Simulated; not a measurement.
# Sb4Ce4Te4, PBE: a self-consistent calculation at fixed positions

Program: an electronic-structure code (development build), plane waves with its own PAW datasets. The cell is disordered. It was generated, and needn't be a real material.

## Input

Lengths are in Å, energies in eV and positions fractional. Keys for the starting density, mixing and convergence are left out.

```yaml
crystal:
  lattice:
    - [7.263522, 1.719923, 1.063366]
    - [1.176997, 6.655574, -0.690672]
    - [1.846342, -0.09575, 8.377639]
  atoms:
    - { symbol: Sb, position: [0.749941, 0.970703, 0.989626] }
    - { symbol: Sb, position: [0.892176, 0.864932, 0.62088] }
    - { symbol: Sb, position: [0.386278, 0.095677, 0.914042] }
    - { symbol: Sb, position: [0.73783, 0.594556, 0.833977] }
    - { symbol: Ce, position: [0.544423, 0.044722, 0.403122] }
    - { symbol: Ce, position: [0.499653, 0.545986, 0.25203] }
    - { symbol: Ce, position: [0.094912, 0.090621, 0.306532] }
    - { symbol: Ce, position: [0.06781, 0.606257, 0.120457] }
    - { symbol: Te, position: [0.739811, 0.582317, 0.499848] }
    - { symbol: Te, position: [0.963103, 0.241316, 0.952368] }
    - { symbol: Te, position: [0.596229, 0.313418, 0.701838] }
    - { symbol: Te, position: [0.180641, 0.461757, 0.713341] }
kpoints:
  mp_grid: { grid: [3, 3, 3], shift: [0.5, 0.0, 0.0] }
magnetization:
  spin_polarized: false
scf:
  occupations: { method: fermi_dirac }
  lower_state_search: "off"
hamiltonian:
  pseudopotentials: { kind: paw }
  xc: pbe
basis:
  ecutwfc: 420
```

## Result

- Free energy: -80158.0564 eV per cell, -6679.8380 eV per atom (its zero depends on the PAW datasets)
- Energy extrapolated to zero smearing: -80157.4357 eV per cell
- Valence electrons: 172
- k-points at the start of the run: 14
- Spin: not polarised

Electrons near each atom are the smooth valence density's integral over a sphere (radii in Å: Sb 1.40, Ce 1.40, Te 1.40). The spheres may overlap, only waves up to 11 Å⁻¹ are summed, and the values aren't ionic charges.

| Atom | Electrons |
|---|---|
| Sb 1 | 13.24 |
| Sb 2 | 13.15 |
| Sb 3 | 13.18 |
| Sb 4 | 13.24 |
| Ce 5 | 9.35 |
| Ce 6 | 9.31 |
| Ce 7 | 9.31 |
| Ce 8 | 9.34 |
| Te 9 | 14.26 |
| Te 10 | 14.23 |
| Te 11 | 14.25 |
| Te 12 | 14.19 |

Long-wave Fourier components of the smooth valence density, as the integral over the cell of the density times exp(-iG·r), in electrons:

| h k l | d, Å | Re | Im |
|---|---|---|---|
| 0 0 1 | 7.841 | 9.39 | 28.9 |
| 1 0 0 | 6.402 | 4.34 | 31.5 |
| 1 0 1 | 6.361 | -4.94 | -5.86 |
| 0 1 0 | 6.124 | -8.12 | -10.1 |
| 1 1 0 | 5.849 | -19.5 | 7.36 |
| 0 1 -1 | 5.482 | 2.31 | -1.44 |
| 1 1 1 | 5.051 | -20.5 | -15.5 |
| 1 1 -1 | 4.394 | 6.83 | 7.27 |
| 0 1 1 | 4.361 | 21.5 | -25.7 |
| 1 0 -1 | 4.203 | 20.4 | -6.69 |
| 1 0 2 | 4.168 | 7.47 | 8.14 |
| 1 -1 1 | 3.967 | -3.11 | 21.3 |
| 0 0 2 | 3.921 | 3.20 | 8.35 |
| 0 1 -2 | 3.716 | 12.1 | -11.7 |

This state isn't known to be the ground state. Spin polarisation was switched off, and a magnetic state may lie much lower.
